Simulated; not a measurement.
# Ga2Ru2, r2SCAN: a self-consistent calculation at fixed positions

Program: an electronic-structure code (development build), plane waves with its own PAW datasets. The cell is a slab in vacuum. It was generated, and needn't be a real material.

## Input

Lengths are in Å, energies in eV and positions fractional. Keys for the starting density, mixing and convergence are left out.

```yaml
crystal:
  lattice:
    - [2.987304, 0.0, 0.0]
    - [0.088936, 3.09182, 0.0]
    - [0.0, 0.0, 21.43301541]
  atoms:
    - { symbol: Ga, position: [0.008544, 0.002646, 0.39658442] }
    - { symbol: Ga, position: [0.002991, 0.974239, 0.53213063] }
    - { symbol: Ru, position: [0.472148, 0.50915, 0.46599412] }
    - { symbol: Ru, position: [0.461239, 0.478026, 0.60341558] }
kpoints:
  mp_grid: { grid: [6, 6, 1], shift: [0.5, 0.0, 0.0] }
magnetization:
  spin_polarized: false
scf:
  occupations: { method: fermi_dirac }
  lower_state_search: "off"
hamiltonian:
  pseudopotentials: { kind: paw }
  xc: r2scan
efield:
  axis: 3
  dipole_correction: true
  amplitude: 0.235
basis:
  ecutwfc: 500
```

## Result

- Free energy: -19359.9705 eV per cell, -4839.9926 eV per atom (its zero depends on the PAW datasets)
- Energy extrapolated to zero smearing: -19359.8922 eV per cell
- Valence electrons: 58
- k-points at the start of the run: 18
- Spin: not polarised

Electrons near each atom are the smooth valence density's integral over a sphere (radii in Å: Ga 1.40, Ru 1.40). The spheres may overlap, only waves up to 11 Å⁻¹ are summed, and the values aren't ionic charges.

| Atom | Electrons |
|---|---|
| Ga 1 | 12.05 |
| Ga 2 | 12.51 |
| Ru 3 | 15.38 |
| Ru 4 | 14.92 |

Long-wave Fourier components of the smooth valence density, as the integral over the cell of the density times exp(-iG·r), in electrons:

| h k l | d, Å | Re | Im |
|---|---|---|---|
| 0 0 1 | 21.433 | -50.9 | 1.00 |
| 0 0 2 | 10.716 | 33.0 | -1.25 |
| 0 0 3 | 7.144 | -11.8 | 0.51 |
| 0 0 4 | 5.358 | -4.52 | 0.82 |
| 0 0 5 | 4.287 | 11.3 | -1.95 |
| 0 0 6 | 3.572 | -8.77 | 2.21 |
| 0 1 0 | 3.092 | -1.41 | 0.58 |
| 0 0 7 | 3.062 | 1.06 | -1.50 |
| 0 1 1 | 3.060 | 1.74 | -8.23 |
| 0 1 -1 | 3.060 | 0.67 | 6.57 |
| 1 0 0 | 2.986 | -0.69 | -4.68 |
| 0 1 2 | 2.971 | -1.48 | 11.7 |
| 0 1 -2 | 2.971 | 0.07 | -8.76 |
| 1 0 1 | 2.958 | 1.32 | -3.04 |

This state isn't known to be the ground state.
